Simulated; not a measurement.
# K4C2O6, RPBE: a self-consistent calculation at fixed positions

Program: an electronic-structure code (development build), plane waves with its own PAW datasets. The cell is a known structure type with other elements put in, at an estimated volume. It was generated, and needn't be a real material.

## Input

Lengths are in Å, energies in eV and positions fractional. Keys for the starting density, mixing and convergence are left out.

```yaml
crystal:
  lattice:
    - [5.170464, 3.078716, 0.0]
    - [5.170464, -3.078716, 0.0]
    - [3.199227, 0.0, -6.962977]
  atoms:
    - { symbol: K, position: [0.6398, 0.7512, 0.1688] }
    - { symbol: K, position: [0.2488, 0.3602, 0.3312] }
    - { symbol: K, position: [0.3602, 0.2488, 0.8312] }
    - { symbol: K, position: [0.7512, 0.6398, 0.6688] }
    - { symbol: C, position: [0.0676, 0.9324, 0.75] }
    - { symbol: C, position: [0.9324, 0.0676, 0.25] }
    - { symbol: O, position: [0.3231, 0.6769, 0.75] }
    - { symbol: O, position: [0.6769, 0.3231, 0.25] }
    - { symbol: O, position: [0.0834, 0.2102, 0.6864] }
    - { symbol: O, position: [0.7898, 0.9166, 0.8136] }
    - { symbol: O, position: [0.9166, 0.7898, 0.3136] }
    - { symbol: O, position: [0.2102, 0.0834, 0.1864] }
kpoints:
  mp_grid: { grid: [4, 4, 3], shift: [0.5, 0.5, 0.0] }
magnetization:
  spin_polarized: false
scf:
  occupations: { method: gaussian, width: 0.2088 }
  lower_state_search: "off"
hamiltonian:
  pseudopotentials: { kind: paw }
  xc: rpbe
basis:
  ecutwfc: 420
```

## Result

- Free energy: -10083.8189 eV per cell, -840.3182 eV per atom (its zero depends on the PAW datasets)
- Energy extrapolated to zero smearing: -10083.8189 eV per cell
- Valence electrons: 80
- k-points at the start of the run: 16
- Spin: not polarised

Electrons near each atom are the smooth valence density's integral over a sphere (radii in Å: K 1.40, C 1.06, O 0.95). The spheres may overlap, only waves up to 11 Å⁻¹ are summed, and the values aren't ionic charges.

| Atom | Electrons |
|---|---|
| K 1 | 8.01 |
| K 2 | 8.01 |
| K 3 | 8.01 |
| K 4 | 8.01 |
| C 5 | 3.63 |
| C 6 | 3.63 |
| O 7 | 5.60 |
| O 8 | 5.60 |
| O 9 | 5.59 |
| O 10 | 5.59 |
| O 11 | 5.59 |
| O 12 | 5.59 |

Long-wave Fourier components of the smooth valence density, as its integral over the cell times exp(-iG·r), in electrons:

| h k l | d, Å | Re | Im |
|---|---|---|---|
| 0 1 0 | 5.150 | 4.12 | 0.00 |
| 1 0 0 | 5.150 | 4.12 | 0.00 |
| 1 1 0 | 4.698 | -10.4 | 0.00 |
| 0 1 1 | 4.685 | 2.20 | 0.00 |
| 1 0 1 | 4.685 | -2.20 | 0.00 |
| 0 1 -1 | 3.751 | 10.5 | 0.00 |
| 1 0 -1 | 3.751 | -10.5 | 0.00 |
| 1 1 2 | 3.610 | -28.0 | 0.00 |
| 0 0 2 | 3.482 | -40.1 | 0.00 |
| 0 1 2 | 3.250 | 3.15 | 0.00 |
| 1 0 2 | 3.250 | 3.15 | 0.00 |
| 1 -1 0 | 3.079 | 25.8 | 0.00 |
| 1 2 1 | 3.006 | -21.6 | 0.00 |
| 2 1 1 | 3.006 | 21.6 | 0.00 |

This state isn't known to be the ground state.
